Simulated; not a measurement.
# Ni2Cu2As2O10, a composed functional: a self-consistent calculation at fixed positions

Program: an electronic-structure code (development build), plane waves with its own PAW datasets. The cell is a known structure type with other elements put in, then strained and with its atoms displaced. It was generated, and needn't be a real material.

## Input

Lengths are in Å, energies in eV and positions fractional. Keys for the starting density, mixing and convergence are left out.

```yaml
crystal:
  lattice:
    - [6.182262, 0.101945, -0.119729]
    - [-2.173463, 5.82439, 0.03084]
    - [-0.569766, -1.75745, 4.850676]
  atoms:
    - { symbol: Ni, position: [0.332608, 0.740238, 0.83287] }
    - { symbol: Ni, position: [0.675157, 0.289839, 0.189181] }
    - { symbol: Cu, position: [0.20398, 0.919788, 0.378652] }
    - { symbol: Cu, position: [0.761859, 0.054247, 0.575739] }
    - { symbol: As, position: [0.18881, 0.426049, 0.156984] }
    - { symbol: As, position: [0.79572, 0.60806, 0.856226] }
    - { symbol: O, position: [0.498115, 0.049994, 0.80609] }
    - { symbol: O, position: [0.521856, 0.943698, 0.227007] }
    - { symbol: O, position: [0.23261, 0.647755, 0.453978] }
    - { symbol: O, position: [0.78685, 0.410839, 0.642481] }
    - { symbol: O, position: [0.263474, 0.426286, 0.841948] }
    - { symbol: O, position: [0.77578, 0.550331, 0.163206] }
    - { symbol: O, position: [0.930779, 0.189974, 0.076145] }
    - { symbol: O, position: [0.102679, 0.780341, 0.905374] }
    - { symbol: O, position: [0.360422, 0.263865, 0.279313] }
    - { symbol: O, position: [0.641055, 0.691095, 0.70455] }
kpoints:
  mp_grid: { grid: [3, 3, 4], shift: [0.5, 0.0, 0.5] }
magnetization:
  spin_polarized: false
scf:
  occupations: { method: gaussian, width: 0.1277 }
  lower_state_search: "off"
hamiltonian:
  pseudopotentials: { kind: paw }
  xc: { exchange: r2scan, correlation: pbe }
basis:
  ecutwfc: 500
```

## Result

- Free energy: -40344.4544 eV per cell, -2521.5284 eV per atom (its zero depends on the PAW datasets)
- Energy extrapolated to zero smearing: -40344.4369 eV per cell
- Valence electrons: 164
- k-points at the start of the run: 18
- Spin: not polarised

Electrons near each atom are the smooth valence density's integral over a sphere (radii in Å: Ni 1.38, Cu 1.40, As 1.40, O 0.95). The spheres may overlap, only waves up to 11 Å⁻¹ are summed, and the values aren't ionic charges.

| Atom | Electrons |
|---|---|
| Ni 1 | 19.28 |
| Ni 2 | 18.74 |
| Cu 3 | 18.39 |
| Cu 4 | 18.27 |
| As 5 | 16.21 |
| As 6 | 19.01 |
| O 7 | 5.55 |
| O 8 | 5.59 |
| O 9 | 5.91 |
| O 10 | 6.44 |
| O 11 | 5.72 |
| O 12 | 6.01 |
| O 13 | 5.80 |
| O 14 | 5.97 |
| O 15 | 5.65 |
| O 16 | 6.13 |

Long-wave Fourier components of the smooth valence density, as its integral over the cell times exp(-iG·r), in electrons:

| h k l | d, Å | Re | Im |
|---|---|---|---|
| 1 0 0 | 5.646 | -7.21 | 1.05 |
| 0 1 0 | 5.508 | -2.14 | 6.13 |
| 1 -1 0 | 5.043 | -35.4 | -3.05 |
| 0 0 1 | 4.835 | 7.47 | -2.66 |
| 0 1 -1 | 4.467 | 3.09 | 2.16 |
| 1 0 -1 | 4.228 | 12.4 | 0.49 |
| 1 -1 1 | 3.660 | -15.3 | -0.21 |
| 1 1 -1 | 3.365 | -16.5 | -1.62 |
| 1 1 0 | 3.345 | 19.8 | -0.65 |
| 1 -1 -1 | 3.342 | 16.6 | -3.79 |
| 1 0 1 | 3.291 | -12.4 | -6.29 |
| 0 1 1 | 3.141 | -57.4 | -3.14 |
| 2 -1 0 | 3.037 | 20.4 | 0.71 |
| 1 -2 0 | 2.972 | -22.7 | 7.44 |

This state isn't known to be the ground state.
